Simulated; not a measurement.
# PbPdLu, r2SCAN: a self-consistent calculation at fixed positions

Program: an electronic-structure code (development build), plane waves with its own PAW datasets. The cell is a known structure type with other elements put in, at an estimated volume. It was generated, and needn't be a real material.

## Input

Lengths are in Å, energies in eV and positions fractional. Keys for the starting density, mixing and convergence are left out.

```yaml
crystal:
  lattice:
    - [0.0, 3.264368, 3.264368]
    - [3.264368, 0.0, 3.264368]
    - [3.264368, 3.264368, 0.0]
  atoms:
    - { symbol: Pb, position: [0.0, 0.0, 0.0] }
    - { symbol: Pd, position: [0.25, 0.25, 0.25] }
    - { symbol: Lu, position: [0.5, 0.5, 0.5] }
kpoints:
  mp_grid: { grid: [5, 5, 5], shift: [0.0, 0.0, 0.0] }
magnetization:
  spin_polarized: false
scf:
  occupations: { method: tetrahedron }
  lower_state_search: "off"
hamiltonian:
  pseudopotentials: { kind: paw }
  xc: r2scan
basis:
  ecutwfc: 500
```

## Result

- Free energy: -33652.5252 eV per cell, -11217.5084 eV per atom (its zero depends on the PAW datasets)
- Valence electrons: 57
- k-points at the start of the run: 10
- Spin: not polarised

Electrons near each atom are the smooth valence density's integral over a sphere (radii in Å: Pb 1.40, Pd 1.40, Lu 1.40). The spheres may overlap, only waves up to 11 Å⁻¹ are summed, and the values aren't ionic charges.

| Atom | Electrons |
|---|---|
| Pb 1 | 12.24 |
| Pd 2 | 17.56 |
| Lu 3 | 22.83 |

Long-wave Fourier components of the smooth valence density, as the integral over the cell of the density times exp(-iG·r), in electrons:

| h k l | d, Å | Re | Im |
|---|---|---|---|
| 0 0 1 | 3.769 | -10.0 | -13.6 |
| 0 1 0 | 3.769 | -10.0 | -13.6 |
| 1 0 0 | 3.769 | -10.0 | -13.6 |
| 1 1 1 | 3.769 | -10.0 | 13.6 |
| 0 1 1 | 3.264 | 13.7 | 0.00 |
| 1 0 1 | 3.264 | 13.7 | 0.00 |
| 1 1 0 | 3.264 | 13.7 | 0.00 |
| 0 1 -1 | 2.308 | 28.6 | 0.00 |
| 1 0 -1 | 2.308 | 28.6 | 0.00 |
| 1 1 2 | 2.308 | 28.6 | 0.00 |
| 1 2 1 | 2.308 | 28.6 | 0.00 |
| 1 -1 0 | 2.308 | 28.6 | 0.00 |
| 2 1 1 | 2.308 | 28.6 | 0.00 |
| 1 1 -1 | 1.968 | -8.27 | -7.13 |

This state isn't known to be the ground state.
